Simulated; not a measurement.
# As2CaMn2, r2SCAN: a self-consistent calculation at fixed positions

Program: an electronic-structure code (development build), plane waves with its own PAW datasets. The cell is a known structure type with other elements put in, at an estimated volume. It was generated, and needn't be a real material.

## Input

Lengths are in Å, energies in eV and positions fractional. Keys for the starting density, mixing and convergence are left out.

```yaml
crystal:
  lattice:
    - [2.109699, 3.654105, 0.0]
    - [-2.109699, 3.654105, 0.0]
    - [0.0, 0.0, 7.111069]
  atoms:
    - { symbol: As, position: [0.3333, 0.3334, 0.26] }
    - { symbol: As, position: [0.6667, 0.6666, 0.74] }
    - { symbol: Ca, position: [0.0, 0.0, 0.0] }
    - { symbol: Mn, position: [0.3333, 0.3334, 0.62] }
    - { symbol: Mn, position: [0.6667, 0.6666, 0.38] }
kpoints:
  mp_grid: { grid: [5, 5, 3], shift: [0.0, 0.0, 0.5] }
magnetization:
  spin_polarized: false
scf:
  occupations: { method: fermi_dirac }
  lower_state_search: "off"
hamiltonian:
  pseudopotentials: { kind: paw }
  xc: r2scan
basis:
  ecutwfc: 500
```

## Result

- Free energy: -19358.3664 eV per cell, -3871.6733 eV per atom (its zero depends on the PAW datasets)
- Energy extrapolated to zero smearing: -19358.2315 eV per cell
- Valence electrons: 70
- k-points at the start of the run: 24
- Spin: not polarised

Electrons near each atom are the smooth valence density's integral over a sphere (radii in Å: As 1.40, Ca 1.40, Mn 1.40). The spheres may overlap, only waves up to 11 Å⁻¹ are summed, and the values aren't ionic charges.

| Atom | Electrons |
|---|---|
| As 1 | 14.18 |
| As 2 | 14.18 |
| Ca 3 | 8.38 |
| Mn 4 | 14.24 |
| Mn 5 | 14.24 |

Long-wave Fourier components of the smooth valence density, as its integral over the cell times exp(-iG·r), in electrons:

| h k l | d, Å | Re | Im |
|---|---|---|---|
| 0 0 1 | 7.111 | -13.4 | 0.00 |
| 0 1 0 | 3.654 | -16.4 | 0.00 |
| 1 0 0 | 3.654 | -16.4 | 0.00 |
| 1 1 0 | 3.654 | -16.4 | 0.00 |
| 0 0 2 | 3.555 | -14.4 | 0.00 |
| 0 1 1 | 3.250 | 9.09 | 0.00 |
| 0 1 -1 | 3.250 | 19.9 | 0.00 |
| 1 0 1 | 3.250 | 9.08 | 0.00 |
| 1 0 -1 | 3.250 | 19.9 | 0.00 |
| 1 1 1 | 3.250 | 19.9 | 0.00 |
| 1 1 -1 | 3.250 | 9.08 | 0.00 |
| 0 1 2 | 2.548 | -0.95 | 0.00 |
| 0 1 -2 | 2.548 | 27.1 | 0.00 |
| 1 0 2 | 2.548 | -0.96 | 0.00 |

This state isn't known to be the ground state.
